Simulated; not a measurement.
# Te4Zn4, PBE: a self-consistent calculation at fixed positions

Program: an electronic-structure code (development build), plane waves with its own PAW datasets. The cell is strained, with displaced atoms. It was generated, and needn't be a real material.

## Input

Lengths are in Å, energies in eV and positions fractional. Keys for the starting density, mixing and convergence are left out.

```yaml
crystal:
  lattice:
    - [-3.193691, 2.91412, 6.248293]
    - [2.936458, -3.277046, 6.301139]
    - [3.144347, 3.174856, -0.15504]
  atoms:
    - { symbol: Te, position: [0.005723, 0.997341, 0.012719] }
    - { symbol: Te, position: [0.0088, 0.493917, 0.504027] }
    - { symbol: Te, position: [0.495724, 0.000333, 0.500869] }
    - { symbol: Te, position: [0.504491, 0.501448, 0.003735] }
    - { symbol: Zn, position: [0.257122, 0.239408, 0.0035] }
    - { symbol: Zn, position: [0.250698, 0.749613, 0.525464] }
    - { symbol: Zn, position: [0.762387, 0.243719, 0.512688] }
    - { symbol: Zn, position: [0.749594, 0.743679, 0.016981] }
kpoints:
  mp_grid: { grid: [3, 3, 4], shift: [0.5, 0.5, 0.5] }
magnetization:
  spin_polarized: false
scf:
  occupations: { method: fermi_dirac, width: 0.0219 }
  lower_state_search: "off"
hamiltonian:
  pseudopotentials: { kind: paw }
  xc: pbe
basis:
  ecutwfc: 420
```

## Result

- Free energy: -41195.8867 eV per cell, -5149.4858 eV per atom (its zero depends on the PAW datasets)
- Energy extrapolated to zero smearing: -41195.8829 eV per cell
- Valence electrons: 112
- k-points at the start of the run: 18
- Spin: not polarised

Electrons near each atom are the smooth valence density's integral over a sphere (radii in Å: Te 1.40, Zn 1.40). The spheres may overlap, only waves up to 11 Å⁻¹ are summed, and the values aren't ionic charges.

| Atom | Electrons |
|---|---|
| Te 1 | 13.99 |
| Te 2 | 14.00 |
| Te 3 | 13.99 |
| Te 4 | 13.99 |
| Zn 5 | 10.77 |
| Zn 6 | 10.77 |
| Zn 7 | 10.76 |
| Zn 8 | 10.76 |

Long-wave Fourier components of the smooth valence density, as the integral over the cell of the density times exp(-iG·r), in electrons:

| h k l | d, Å | Re | Im |
|---|---|---|---|
| 0 1 0 | 7.191 | 0.70 | -0.18 |
| 1 0 0 | 7.114 | 0.26 | -1.31 |
| 1 1 0 | 6.263 | 0.00 | -2.02 |
| 0 0 1 | 4.460 | 0.06 | 0.21 |
| 1 -1 0 | 4.356 | 0.04 | -0.33 |
| 0 1 -1 | 3.873 | -0.21 | 1.60 |
| 1 0 -1 | 3.834 | -2.67 | 1.09 |
| 1 2 0 | 3.782 | -0.04 | 0.48 |
| 1 1 -1 | 3.759 | 7.46 | -2.72 |
| 2 1 0 | 3.748 | 1.67 | 1.44 |
| 1 0 1 | 3.726 | 0.38 | 0.38 |
| 0 1 1 | 3.712 | -0.06 | -0.02 |
| 0 2 0 | 3.595 | 6.72 | -1.78 |
| 2 0 0 | 3.557 | 6.48 | 0.28 |

This state isn't known to be the ground state.
